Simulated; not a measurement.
# Cd2Sr2NiF6Pt, r2SCAN: a self-consistent calculation at fixed positions

Program: an electronic-structure code (development build), plane waves with its own PAW datasets. The cell is a stack of two films. It was generated, and needn't be a real material.

## Input

Lengths are in Å, energies in eV and positions fractional. Keys for the starting density, mixing and convergence are left out.

```yaml
crystal:
  lattice:
    - [4.757168, -0.03389, 0.032378]
    - [-0.032299, 4.469201, 0.033259]
    - [0.07971, 0.085908, 11.945099]
  atoms:
    - { symbol: Cd, position: [0.741767, 0.83614, 0.208447] }
    - { symbol: Cd, position: [0.744765, 0.830206, 0.485066] }
    - { symbol: Sr, position: [0.246552, 0.328113, 0.07065] }
    - { symbol: Sr, position: [0.223159, 0.328362, 0.341029] }
    - { symbol: Ni, position: [0.167534, 0.769045, 0.718312] }
    - { symbol: F, position: [0.367991, 0.431581, 0.667592] }
    - { symbol: F, position: [0.621881, 0.391195, 0.896835] }
    - { symbol: F, position: [0.487265, 0.94195, 0.762862] }
    - { symbol: F, position: [0.971749, 0.062104, 0.762524] }
    - { symbol: F, position: [0.146109, 0.626688, 0.913001] }
    - { symbol: F, position: [0.87723, 0.559456, 0.66831] }
    - { symbol: Pt, position: [0.676596, 0.251346, 0.714198] }
kpoints:
  mp_grid: { grid: [4, 4, 2], shift: [0.5, 0.5, 0.5] }
magnetization:
  spin_polarized: false
scf:
  occupations: { method: fermi_dirac, width: 0.054 }
  lower_state_search: "off"
hamiltonian:
  pseudopotentials: { kind: paw }
  xc: r2scan
basis:
  ecutwfc: 500
```

## Result

- Free energy: -46881.5283 eV per cell, -3906.7940 eV per atom (its zero depends on the PAW datasets)
- Energy extrapolated to zero smearing: -46881.5278 eV per cell
- Valence electrons: 138
- k-points at the start of the run: 16
- Spin: not polarised

Electrons near each atom are the smooth valence density's integral over a sphere (radii in Å: Cd 1.40, Sr 1.40, Ni 1.38, F 0.96, Pt 1.40). The spheres may overlap, only waves up to 11 Å⁻¹ are summed, and the values aren't ionic charges.

| Atom | Electrons |
|---|---|
| Cd 1 | 18.69 |
| Cd 2 | 18.60 |
| Sr 3 | 7.97 |
| Sr 4 | 7.95 |
| Ni 5 | 18.95 |
| F 6 | 6.91 |
| F 7 | 6.66 |
| F 8 | 6.98 |
| F 9 | 7.00 |
| F 10 | 6.68 |
| F 11 | 7.00 |
| Pt 12 | 19.04 |

Long-wave Fourier components of the smooth valence density, as its integral over the cell times exp(-iG·r), in electrons:

| h k l | d, Å | Re | Im |
|---|---|---|---|
| 0 0 1 | 11.943 | -12.4 | 35.4 |
| 0 0 2 | 5.972 | -40.3 | -14.2 |
| 1 0 0 | 4.756 | 0.72 | 19.0 |
| 0 1 0 | 4.468 | 2.61 | 18.5 |
| 1 0 1 | 4.440 | 9.12 | -14.6 |
| 1 0 -1 | 4.398 | -10.6 | -16.0 |
| 0 1 1 | 4.206 | -1.88 | -18.5 |
| 0 1 -1 | 4.165 | -14.8 | -4.49 |
| 0 0 3 | 3.981 | 4.42 | -21.9 |
| 1 0 2 | 3.745 | 3.89 | 0.10 |
| 1 0 -2 | 3.696 | -6.53 | 1.09 |
| 0 1 2 | 3.603 | -6.04 | -1.11 |
| 0 1 -2 | 3.553 | -14.2 | 0.56 |
| 1 -1 0 | 3.281 | 7.83 | 3.81 |

This state isn't known to be the ground state.
